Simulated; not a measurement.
# O6RuN2Mo, LDA +U: a self-consistent calculation at fixed positions

Program: an electronic-structure code (development build), plane waves with its own PAW datasets. The cell is a known structure type with other elements put in, at an estimated volume. It was generated, and needn't be a real material.

## Input

Lengths are in Å, energies in eV and positions fractional. Keys for the starting density, mixing and convergence are left out.

```yaml
crystal:
  lattice:
    - [0.0, 3.51351551, 3.51351551]
    - [3.51351551, 0.0, 3.51351551]
    - [3.51351551, 3.51351551, 0.0]
  atoms:
    - { symbol: O, position: [0.75, 0.25, 0.25] }
    - { symbol: O, position: [0.25, 0.75, 0.25] }
    - { symbol: O, position: [0.25, 0.75, 0.75] }
    - { symbol: O, position: [0.75, 0.25, 0.75] }
    - { symbol: O, position: [0.25, 0.25, 0.75] }
    - { symbol: O, position: [0.75, 0.75, 0.25] }
    - { symbol: Ru, position: [0.5, 0.5, 0.5], spin: 2.0 }
    - { symbol: "N", position: [0.25, 0.25, 0.25] }
    - { symbol: "N", position: [0.75, 0.75, 0.75] }
    - { symbol: Mo, position: [0.0, 0.0, 0.0], spin: 2.0 }
kpoints:
  mp_grid: { grid: [5, 5, 5], shift: [0.0, 0.0, 0.0] }
magnetization:
  spin_polarized: true
scf:
  occupations: { method: cold, width: 0.016 }
hamiltonian:
  pseudopotentials: { kind: paw }
  xc: lda
  hubbard:
    projectors: all-electron-ortho-atomic
    sites:
      - { species: Ru, l: d, u_eff: 1.94 }
      - { species: O, l: p, u_eff: 0.0 }
    v: [{ species: [Ru, O], l: [d, p], v: 0.22, r_cut: 2.108 }]
basis:
  ecutwfc: 420
```

## Result

- Free energy: -14658.7775 eV per cell, -1465.8777 eV per atom (its zero depends on the PAW datasets)
- Energy extrapolated to zero smearing: -14658.7773 eV per cell
- Valence electrons: 76
- k-points at the start of the run: 63 (the crystal's symmetry wasn't imposed)
- Spin: collinear
- Total spin moment of the cell: about 0.0 μB

Electrons near each atom are the smooth valence density's integral over a sphere (radii in Å: O 0.95, Ru 1.40, N 1.02, Mo 1.40). The spheres may overlap, only waves up to 11 Å⁻¹ are summed, and the values aren't ionic charges. The spin moments are the program's own, from other spheres that don't overlap.

| Atom | Electrons | Spin moment, μB |
|---|---|---|
| O 1 | 5.95 | 0.00 |
| O 2 | 5.95 | 0.00 |
| O 3 | 5.95 | 0.00 |
| O 4 | 5.95 | 0.00 |
| O 5 | 5.95 | 0.00 |
| O 6 | 5.95 | 0.00 |
| Ru 7 | 18.32 | 0.00 |
| N 8 | 4.14 | -2.25 |
| N 9 | 4.14 | 2.25 |
| Mo 10 | 16.01 | 0.00 |

Long-wave Fourier components of the smooth valence density, as its integral over the cell times exp(-iG·r), in electrons:

| h k l | d, Å | Re | Im |
|---|---|---|---|
| 0 0 1 | 4.057 | -1.95 | 0.00 |
| 0 1 0 | 4.057 | -1.95 | 0.00 |
| 1 0 0 | 4.057 | -1.95 | 0.00 |
| 1 1 1 | 4.057 | -1.95 | 0.00 |
| 0 1 1 | 3.514 | 21.7 | 0.00 |
| 1 0 1 | 3.514 | 21.7 | 0.00 |
| 1 1 0 | 3.514 | 21.7 | 0.00 |
| 0 1 -1 | 2.484 | 11.4 | 0.00 |
| 1 0 -1 | 2.484 | 11.4 | 0.00 |
| 1 1 2 | 2.484 | 11.4 | 0.00 |
| 1 2 1 | 2.484 | 11.4 | 0.00 |
| 1 -1 0 | 2.484 | 11.4 | 0.00 |
| 2 1 1 | 2.484 | 11.4 | 0.00 |
| 0 1 2 | 2.119 | -1.46 | 0.00 |

This state isn't known to be the ground state.
